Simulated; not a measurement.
# Rb2O6C6, r2SCAN: a self-consistent calculation at fixed positions

Program: an electronic-structure code (development build), plane waves with its own PAW datasets. The cell is disordered. It was generated, and needn't be a real material.

## Input

Lengths are in Å, energies in eV and positions fractional. Keys for the starting density, mixing and convergence are left out.

```yaml
crystal:
  lattice:
    - [5.363421, -0.570886, -0.814607]
    - [-1.101436, 7.458327, 1.943614]
    - [-0.295765, -1.738464, 4.686739]
  atoms:
    - { symbol: Rb, position: [0.750267, 0.581066, 0.765591] }
    - { symbol: Rb, position: [0.439015, 0.158075, 0.202895] }
    - { symbol: O, position: [0.680136, 0.925641, 0.502333] }
    - { symbol: O, position: [0.017722, 0.73833, 0.318433] }
    - { symbol: O, position: [0.16659, 0.925774, 0.613586] }
    - { symbol: O, position: [0.280574, 0.693394, 0.60961] }
    - { symbol: O, position: [0.260142, 0.567404, 0.018229] }
    - { symbol: O, position: [0.365357, 0.779779, 0.29031] }
    - { symbol: C, position: [0.195777, 0.405564, 0.530025] }
    - { symbol: C, position: [0.02734, 0.319075, 0.992636] }
    - { symbol: C, position: [0.551822, 0.889934, 0.835262] }
    - { symbol: C, position: [0.923164, 0.461692, 0.278256] }
    - { symbol: C, position: [0.91257, 0.04679, 0.852687] }
    - { symbol: C, position: [0.0282, 0.143616, 0.525727] }
kpoints:
  mp_grid: { grid: [4, 3, 4], shift: [0.5, 0.0, 0.5] }
magnetization:
  spin_polarized: false
scf:
  occupations: { method: methfessel_paxton, width: 0.1091 }
  lower_state_search: "off"
hamiltonian:
  pseudopotentials: { kind: paw }
  xc: r2scan
basis:
  ecutwfc: 500
```

## Result

- Free energy: -11429.5737 eV per cell, -816.3981 eV per atom (its zero depends on the PAW datasets)
- Energy extrapolated to zero smearing: -11429.5744 eV per cell
- Valence electrons: 78
- k-points at the start of the run: 24
- Spin: not polarised

Electrons near each atom are the smooth valence density's integral over a sphere (radii in Å: Rb 1.40, O 0.95, C 1.06). The spheres may overlap, only waves up to 11 Å⁻¹ are summed, and the values aren't ionic charges.

| Atom | Electrons |
|---|---|
| Rb 1 | 7.51 |
| Rb 2 | 7.50 |
| O 3 | 5.37 |
| O 4 | 5.29 |
| O 5 | 5.28 |
| O 6 | 5.30 |
| O 7 | 5.28 |
| O 8 | 5.24 |
| C 9 | 3.12 |
| C 10 | 3.13 |
| C 11 | 3.05 |
| C 12 | 3.17 |
| C 13 | 3.17 |
| C 14 | 3.10 |

Long-wave Fourier components of the smooth valence density, as its integral over the cell times exp(-iG·r), in electrons:

| h k l | d, Å | Re | Im |
|---|---|---|---|
| 0 1 0 | 7.405 | 1.53 | 13.7 |
| 1 0 0 | 5.141 | 4.75 | -10.8 |
| 1 -1 0 | 4.969 | -9.71 | 5.63 |
| 0 0 1 | 4.891 | -9.17 | -0.14 |
| 0 1 -1 | 4.379 | -4.87 | -8.68 |
| 1 0 -1 | 3.949 | 2.94 | -0.45 |
| 0 1 1 | 3.837 | -10.9 | -7.56 |
| 1 1 0 | 3.736 | -0.80 | -0.13 |
| 0 2 0 | 3.703 | 0.66 | -3.01 |
| 1 -1 -1 | 3.660 | 5.09 | -7.47 |
| 1 -2 0 | 3.544 | 3.55 | 7.96 |
| 1 -1 1 | 3.335 | -4.70 | 9.90 |
| 1 1 -1 | 3.332 | -10.3 | -4.35 |
| 1 0 1 | 3.242 | -7.60 | 3.96 |

This state isn't known to be the ground state.
